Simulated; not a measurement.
# Eu10Ge20, PBE: a self-consistent calculation at fixed positions

Program: an electronic-structure code (development build), plane waves with its own PAW datasets. The cell is a slab in vacuum. It was generated, and needn't be a real material.

## Input

Lengths are in Å, energies in eV and positions fractional. Keys for the starting density, mixing and convergence are left out.

```yaml
crystal:
  lattice:
    - [4.433825, 0.0, 0.0]
    - [-0.045686, -4.407666, 0.0]
    - [0.0, 0.0, 51.36662392]
  atoms:
    - { symbol: Eu, position: [0.119019, 0.889828, 0.18916425] }
    - { symbol: Eu, position: [0.612148, 0.386548, 0.32935594] }
    - { symbol: Eu, position: [0.150595, 0.91009, 0.46502789] }
    - { symbol: Eu, position: [0.652421, 0.468561, 0.60193904] }
    - { symbol: Eu, position: [0.228417, 0.03429, 0.7385461] }
    - { symbol: Eu, position: [0.615405, 0.911498, 0.25879084] }
    - { symbol: Eu, position: [0.159568, 0.425767, 0.3960696] }
    - { symbol: Eu, position: [0.67506, 0.9995, 0.53356096] }
    - { symbol: Eu, position: [0.21048, 0.525724, 0.67102437] }
    - { symbol: Eu, position: [0.655171, 0.003917, 0.81127874] }
    - { symbol: Ge, position: [0.668178, 0.342607, 0.21530017] }
    - { symbol: Ge, position: [0.170417, 0.941299, 0.35111949] }
    - { symbol: Ge, position: [0.635157, 0.477875, 0.49115364] }
    - { symbol: Ge, position: [0.203251, 0.023113, 0.62796314] }
    - { symbol: Ge, position: [0.68004, 0.523542, 0.76409333] }
    - { symbol: Ge, position: [0.176603, 0.434804, 0.28356812] }
    - { symbol: Ge, position: [0.667922, 0.940775, 0.42094598] }
    - { symbol: Ge, position: [0.185082, 0.434433, 0.5533323] }
    - { symbol: Ge, position: [0.736629, 0.033839, 0.69280232] }
    - { symbol: Ge, position: [0.193003, 0.487651, 0.8345229] }
    - { symbol: Ge, position: [0.143042, 0.323459, 0.23602187] }
    - { symbol: Ge, position: [0.634188, 0.927484, 0.373664] }
    - { symbol: Ge, position: [0.186535, 0.43739, 0.50955618] }
    - { symbol: Ge, position: [0.68938, 0.997042, 0.64608786] }
    - { symbol: Ge, position: [0.229614, 0.492609, 0.78462276] }
    - { symbol: Ge, position: [0.617558, 0.40216, 0.1654771] }
    - { symbol: Ge, position: [0.108602, 0.844379, 0.3051106] }
    - { symbol: Ge, position: [0.645341, 0.426719, 0.44053436] }
    - { symbol: Ge, position: [0.146319, 0.925693, 0.57843315] }
    - { symbol: Ge, position: [0.736278, 0.483952, 0.71863585] }
kpoints:
  mp_grid: { grid: [4, 4, 1], shift: [0.0, 0.5, 0.0] }
magnetization:
  spin_polarized: false
scf:
  occupations: { method: fermi_dirac }
  lower_state_search: "off"
hamiltonian:
  pseudopotentials: { kind: paw }
  xc: pbe
efield:
  axis: 3
  dipole_correction: true
  amplitude: -0.037
basis:
  ecutwfc: 420
```

## Result

- Free energy: -173510.2794 eV per cell, -5783.6760 eV per atom (its zero depends on the PAW datasets)
- Energy extrapolated to zero smearing: -173506.0194 eV per cell
- Valence electrons: 450
- k-points at the start of the run: 8
- Spin: not polarised

Electrons near each atom are the smooth valence density's integral over a sphere (radii in Å: Eu 1.40, Ge 1.40). The spheres may overlap, only waves up to 11 Å⁻¹ are summed, and the values aren't ionic charges.

| Atom | Electrons |
|---|---|
| Eu 1 | 14.65 |
| Eu 2 | 14.74 |
| Eu 3 | 14.73 |
| Eu 4 | 14.72 |
| Eu 5 | 14.75 |
| Eu 6 | 14.73 |
| Eu 7 | 14.76 |
| Eu 8 | 14.78 |
| Eu 9 | 14.74 |
| Eu 10 | 14.67 |
| Ge 11 | 13.10 |
| Ge 12 | 13.14 |
| Ge 13 | 13.19 |
| Ge 14 | 13.12 |
| Ge 15 | 13.19 |
| Ge 16 | 13.23 |
| Ge 17 | 13.16 |
| Ge 18 | 13.17 |
| Ge 19 | 13.05 |
| Ge 20 | 12.66 |
| Ge 21 | 13.10 |
| Ge 22 | 13.09 |
| Ge 23 | 13.36 |
| Ge 24 | 13.16 |
| Ge 25 | 13.10 |
| Ge 26 | 12.67 |
| Ge 27 | 13.22 |
| Ge 28 | 13.10 |
| Ge 29 | 13.01 |
| Ge 30 | 13.10 |

Long-wave Fourier components of the smooth valence density, as its integral over the cell times exp(-iG·r), in electrons:

| h k l | d, Å | Re | Im |
|---|---|---|---|
| 0 0 1 | 51.367 | -173 | -0.89 |
| 0 0 2 | 25.683 | -93.5 | 0.65 |
| 0 0 3 | 17.122 | -14.0 | -0.06 |
| 0 0 4 | 12.842 | 34.5 | 0.11 |
| 0 0 5 | 10.273 | 36.3 | 0.74 |
| 0 0 6 | 8.561 | 16.6 | -2.81 |
| 0 0 7 | 7.338 | -16.0 | 3.29 |
| 0 0 8 | 6.421 | -19.2 | -3.20 |
| 0 0 9 | 5.707 | -13.1 | 5.64 |
| 0 0 10 | 5.137 | -1.08 | -6.77 |
| 0 0 11 | 4.670 | 16.8 | 2.94 |
| 1 0 0 | 4.434 | -12.7 | -7.77 |
| 1 0 1 | 4.417 | 0.39 | -0.05 |
| 1 0 -1 | 4.417 | 6.04 | 5.48 |

This state isn't known to be the ground state.
